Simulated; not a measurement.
# Br8Lu4Cd2, r2SCAN: a self-consistent calculation at fixed positions

Program: an electronic-structure code (development build), plane waves with its own PAW datasets. The cell is a known structure type with other elements put in, at an estimated volume. It was generated, and needn't be a real material.

## Input

Lengths are in Å, energies in eV and positions fractional. Keys for the starting density, mixing and convergence are left out.

```yaml
crystal:
  lattice:
    - [0.0, 5.937989, 5.937989]
    - [5.937989, 0.0, 5.937989]
    - [5.937989, 5.937989, 0.0]
  atoms:
    - { symbol: Br, position: [0.378, 0.378, 0.378] }
    - { symbol: Br, position: [0.384, 0.872, 0.872] }
    - { symbol: Br, position: [0.378, 0.378, 0.866] }
    - { symbol: Br, position: [0.872, 0.384, 0.872] }
    - { symbol: Br, position: [0.866, 0.378, 0.378] }
    - { symbol: Br, position: [0.872, 0.872, 0.872] }
    - { symbol: Br, position: [0.378, 0.866, 0.378] }
    - { symbol: Br, position: [0.872, 0.872, 0.384] }
    - { symbol: Lu, position: [0.625, 0.625, 0.625] }
    - { symbol: Lu, position: [0.125, 0.625, 0.625] }
    - { symbol: Lu, position: [0.625, 0.625, 0.125] }
    - { symbol: Lu, position: [0.625, 0.125, 0.625] }
    - { symbol: Cd, position: [0.0, 0.0, 0.0] }
    - { symbol: Cd, position: [0.25, 0.25, 0.25] }
kpoints:
  mp_grid: { grid: [3, 3, 3], shift: [0.0, 0.0, 0.0] }
magnetization:
  spin_polarized: false
scf:
  occupations: { method: fermi_dirac, width: 0.0129 }
  lower_state_search: "off"
hamiltonian:
  pseudopotentials: { kind: paw }
  xc: r2scan
basis:
  ecutwfc: 500
```

## Result

- Free energy: -97865.1771 eV per cell, -6990.3698 eV per atom (its zero depends on the PAW datasets)
- Energy extrapolated to zero smearing: -97865.1733 eV per cell
- Valence electrons: 196
- k-points at the start of the run: 4
- Spin: not polarised

Electrons near each atom are the smooth valence density's integral over a sphere (radii in Å: Br 1.40, Lu 1.40, Cd 1.40). The spheres may overlap, only waves up to 11 Å⁻¹ are summed, and the values aren't ionic charges.

| Atom | Electrons |
|---|---|
| Br 1 | 6.17 |
| Br 2 | 6.17 |
| Br 3 | 6.17 |
| Br 4 | 6.17 |
| Br 5 | 6.17 |
| Br 6 | 6.17 |
| Br 7 | 6.17 |
| Br 8 | 6.17 |
| Lu 9 | 22.79 |
| Lu 10 | 22.79 |
| Lu 11 | 22.79 |
| Lu 12 | 22.79 |
| Cd 13 | 18.88 |
| Cd 14 | 18.88 |

Long-wave Fourier components of the smooth valence density, as its integral over the cell times exp(-iG·r), in electrons:

| h k l | d, Å | Re | Im |
|---|---|---|---|
| 1 1 1 | 6.857 | -14.8 | -14.8 |
| 0 0 1 | 6.857 | -14.8 | 14.8 |
| 0 1 0 | 6.857 | -14.8 | 14.8 |
| 1 0 0 | 6.857 | -14.8 | 14.8 |
| 1 1 2 | 4.199 | 32.3 | 0.00 |
| 1 2 1 | 4.199 | 32.3 | 0.00 |
| 1 -1 0 | 4.199 | 32.3 | 0.00 |
| 2 1 1 | 4.199 | 32.3 | 0.00 |
| 0 1 -1 | 4.199 | 32.3 | 0.00 |
| 1 0 -1 | 4.199 | 32.3 | 0.00 |
| 0 2 1 | 3.581 | 41.2 | 41.2 |
| 1 2 0 | 3.581 | 41.2 | 41.2 |
| 1 2 2 | 3.581 | 41.2 | -41.2 |
| 2 0 1 | 3.581 | 41.2 | 41.2 |

This state isn't known to be the ground state.
